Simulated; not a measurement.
# DyClBi2O4, PBE: a self-consistent calculation at fixed positions

Program: an electronic-structure code (development build), plane waves with its own PAW datasets. The cell is a known structure type with other elements put in, then strained and with its atoms displaced. It was generated, and needn't be a real material.

## Input

Lengths are in Å, energies in eV and positions fractional. Keys for the starting density, mixing and convergence are left out.

```yaml
crystal:
  lattice:
    - [3.893401, 0.037401, 0.008658]
    - [0.037401, 4.013274, 0.042128]
    - [0.020445, 0.09948, 9.286498]
  atoms:
    - { symbol: Dy, position: [0.006296, 0.968748, 0.986164] }
    - { symbol: Cl, position: [0.9984, 0.025504, 0.487962] }
    - { symbol: Bi, position: [0.46789, 0.530516, 0.741361] }
    - { symbol: Bi, position: [0.534234, 0.516044, 0.286852] }
    - { symbol: O, position: [0.516349, 0.013373, 0.869218] }
    - { symbol: O, position: [0.972107, 0.519957, 0.828565] }
    - { symbol: O, position: [0.459218, 0.967472, 0.147282] }
    - { symbol: O, position: [0.967948, 0.514958, 0.14882] }
kpoints:
  mp_grid: { grid: [5, 5, 2], shift: [0.5, 0.0, 0.5] }
magnetization:
  spin_polarized: false
scf:
  occupations: { method: fermi_dirac }
  lower_state_search: "off"
hamiltonian:
  pseudopotentials: { kind: paw }
  xc: pbe
basis:
  ecutwfc: 420
```

## Result

- Free energy: -38747.9430 eV per cell, -4843.4929 eV per atom (its zero depends on the PAW datasets)
- Energy extrapolated to zero smearing: -38747.5812 eV per cell
- Valence electrons: 81
- k-points at the start of the run: 25
- Spin: not polarised

Electrons near each atom are the smooth valence density's integral over a sphere (radii in Å: Dy 1.40, Cl 1.28, Bi 1.40, O 0.95). The spheres may overlap, only waves up to 11 Å⁻¹ are summed, and the values aren't ionic charges.

| Atom | Electrons |
|---|---|
| Dy 1 | 17.94 |
| Cl 2 | 6.16 |
| Bi 3 | 12.79 |
| Bi 4 | 12.64 |
| O 5 | 5.69 |
| O 6 | 5.75 |
| O 7 | 5.59 |
| O 8 | 5.63 |

Long-wave Fourier components of the smooth valence density, as its integral over the cell times exp(-iG·r), in electrons:

| h k l | d, Å | Re | Im |
|---|---|---|---|
| 0 0 1 | 9.285 | 22.0 | 1.45 |
| 0 0 2 | 4.642 | -6.13 | 6.69 |
| 0 1 0 | 4.012 | -0.26 | 6.79 |
| 1 0 0 | 3.893 | 0.41 | 0.73 |
| 0 1 1 | 3.712 | 13.2 | 4.26 |
| 0 1 -1 | 3.655 | 13.6 | 3.96 |
| 1 0 1 | 3.595 | 13.7 | 0.95 |
| 1 0 -1 | 3.585 | 8.90 | -1.60 |
| 0 0 3 | 3.095 | -1.46 | -0.02 |
| 0 1 2 | 3.068 | 33.9 | -0.14 |
| 0 1 -2 | 3.004 | 31.9 | -1.81 |
| 1 0 2 | 2.989 | 25.9 | -1.42 |
| 1 0 -2 | 2.977 | 30.1 | -0.12 |
| 1 1 0 | 2.821 | 12.6 | -2.57 |

This state isn't known to be the ground state.
